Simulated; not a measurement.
# PdTb, a composed functional: a self-consistent calculation at fixed positions

Program: an electronic-structure code (development build), plane waves with its own PAW datasets. The cell is a known structure type with other elements put in, at an estimated volume. It was generated, and needn't be a real material.

## Input

Lengths are in Å, energies in eV and positions fractional. Keys for the starting density, mixing and convergence are left out.

```yaml
crystal:
  lattice:
    - [3.433487, 0.0, 0.0]
    - [0.0, 3.433487, 0.0]
    - [0.0, 0.0, 3.433487]
  atoms:
    - { symbol: Pd, position: [0.0, 0.0, 0.0] }
    - { symbol: Tb, position: [0.5, 0.5, 0.5] }
kpoints:
  mp_grid: { grid: [3, 3, 3], shift: [0, 0, 0] }
magnetization:
  spin_polarized: false
scf:
  occupations: { method: gaussian, width: 0.043 }
hamiltonian:
  pseudopotentials: { kind: paw }
  xc:
    exchange: pbe
    correlation: pbe
    exx: { coeff: 0.138, omega: 0.24 }
basis:
  ecutwfc: 420
```

## Result

The hybrid ran on the mesh above. Its free energy and density were then corrected to a 5×5×5 mesh, by adding the change that a PBE run showed between the two meshes.

- Free energy: -16913.6590 eV per cell, -8456.8295 eV per atom (its zero depends on the PAW datasets)
- Valence electrons: 37
- Spin: not polarised

Electrons near each atom are the smooth valence density's integral over a sphere (radii in Å: Pd 1.40, Tb 1.40). The spheres may overlap, only waves up to 11 Å⁻¹ are summed, and the values aren't ionic charges.

| Atom | Electrons |
|---|---|
| Pd 1 | 17.40 |
| Tb 2 | 16.90 |

Long-wave Fourier components of the smooth valence density, as the integral over the cell of the density times exp(-iG·r), in electrons:

| h k l | d, Å | Re | Im |
|---|---|---|---|
| 0 0 1 | 3.433 | 0.18 | 0.00 |
| 0 1 0 | 3.433 | 0.18 | 0.00 |
| 1 0 0 | 3.433 | 0.18 | 0.00 |
| 0 1 1 | 2.428 | 19.1 | 0.00 |
| 0 1 -1 | 2.428 | 19.1 | 0.00 |
| 1 0 1 | 2.428 | 19.1 | 0.00 |
| 1 0 -1 | 2.428 | 19.1 | 0.00 |
| 1 1 0 | 2.428 | 19.1 | 0.00 |
| 1 -1 0 | 2.428 | 19.1 | 0.00 |
| 1 1 1 | 1.982 | -0.39 | 0.00 |
| 1 1 -1 | 1.982 | -0.39 | 0.00 |
| 1 -1 1 | 1.982 | -0.39 | 0.00 |
| 1 -1 -1 | 1.982 | -0.39 | 0.00 |
| 0 0 2 | 1.717 | 11.7 | 0.00 |

This state isn't known to be the ground state. Spin polarisation was switched off, and a magnetic state may lie much lower.
